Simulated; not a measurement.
# Sr2H2I2, r2SCAN: a self-consistent calculation at fixed positions

Program: an electronic-structure code (development build), plane waves with its own PAW datasets. The cell matches entry 9009184 of the Crystallography Open Database, at 0.985 times its volume per atom.

## Input

Lengths are in Å, energies in eV and positions fractional. Keys for the starting density, mixing and convergence are left out.

```yaml
crystal:
  lattice:
    - [4.349253, 0.0, 0.0]
    - [0.0, 4.349253, 0.0]
    - [0.0, 0.0, 8.407959]
  atoms:
    - { symbol: Sr, position: [0.0, 0.5, 0.2] }
    - { symbol: Sr, position: [0.5, 0.0, 0.8] }
    - { symbol: H, position: [0.0, 0.0, 0.0] }
    - { symbol: H, position: [0.5, 0.5, 0.0] }
    - { symbol: I, position: [0.0, 0.5, 0.7] }
    - { symbol: I, position: [0.5, 0.0, 0.3] }
kpoints:
  mp_grid: { grid: [4, 4, 2], shift: [0.0, 0.0, 0.5] }
magnetization:
  spin_polarized: false
scf:
  occupations: { method: fermi_dirac }
  lower_state_search: "off"
hamiltonian:
  pseudopotentials: { kind: paw }
  xc: r2scan
basis:
  ecutwfc: 500
```

## Result

- Free energy: -22205.2333 eV per cell, -3700.8722 eV per atom (its zero depends on the PAW datasets)
- Energy extrapolated to zero smearing: -22205.2333 eV per cell
- Valence electrons: 56
- k-points at the start of the run: 6
- Spin: not polarised

Electrons near each atom are the smooth valence density's integral over a sphere (radii in Å: Sr 1.40, H 0.66, I 1.40). The spheres may overlap, only waves up to 11 Å⁻¹ are summed, and the values aren't ionic charges.

| Atom | Electrons |
|---|---|
| Sr 1 | 7.99 |
| Sr 2 | 7.99 |
| H 3 | 0.62 |
| H 4 | 0.62 |
| I 5 | 15.22 |
| I 6 | 15.22 |

Long-wave Fourier components of the smooth valence density, as its integral over the cell times exp(-iG·r), in electrons:

| h k l | d, Å | Re | Im |
|---|---|---|---|
| 0 0 1 | 8.408 | -2.21 | 0.00 |
| 0 0 2 | 4.204 | -28.9 | 0.00 |
| 0 1 1 | 3.863 | 0.00 | -12.0 |
| 0 1 -1 | 3.863 | 0.00 | 12.0 |
| 1 0 1 | 3.863 | 0.00 | 12.0 |
| 1 0 -1 | 3.863 | 0.00 | -12.0 |
| 1 1 0 | 3.075 | -28.5 | 0.00 |
| 1 -1 0 | 3.075 | -28.5 | 0.00 |
| 0 1 2 | 3.023 | 0.00 | 17.5 |
| 0 1 -2 | 3.023 | 0.00 | -17.5 |
| 1 0 2 | 3.023 | 0.00 | -17.5 |
| 1 0 -2 | 3.023 | 0.00 | 17.5 |
| 1 1 1 | 2.888 | 4.91 | 0.00 |
| 1 1 -1 | 2.888 | 4.91 | 0.00 |

This state isn't known to be the ground state.
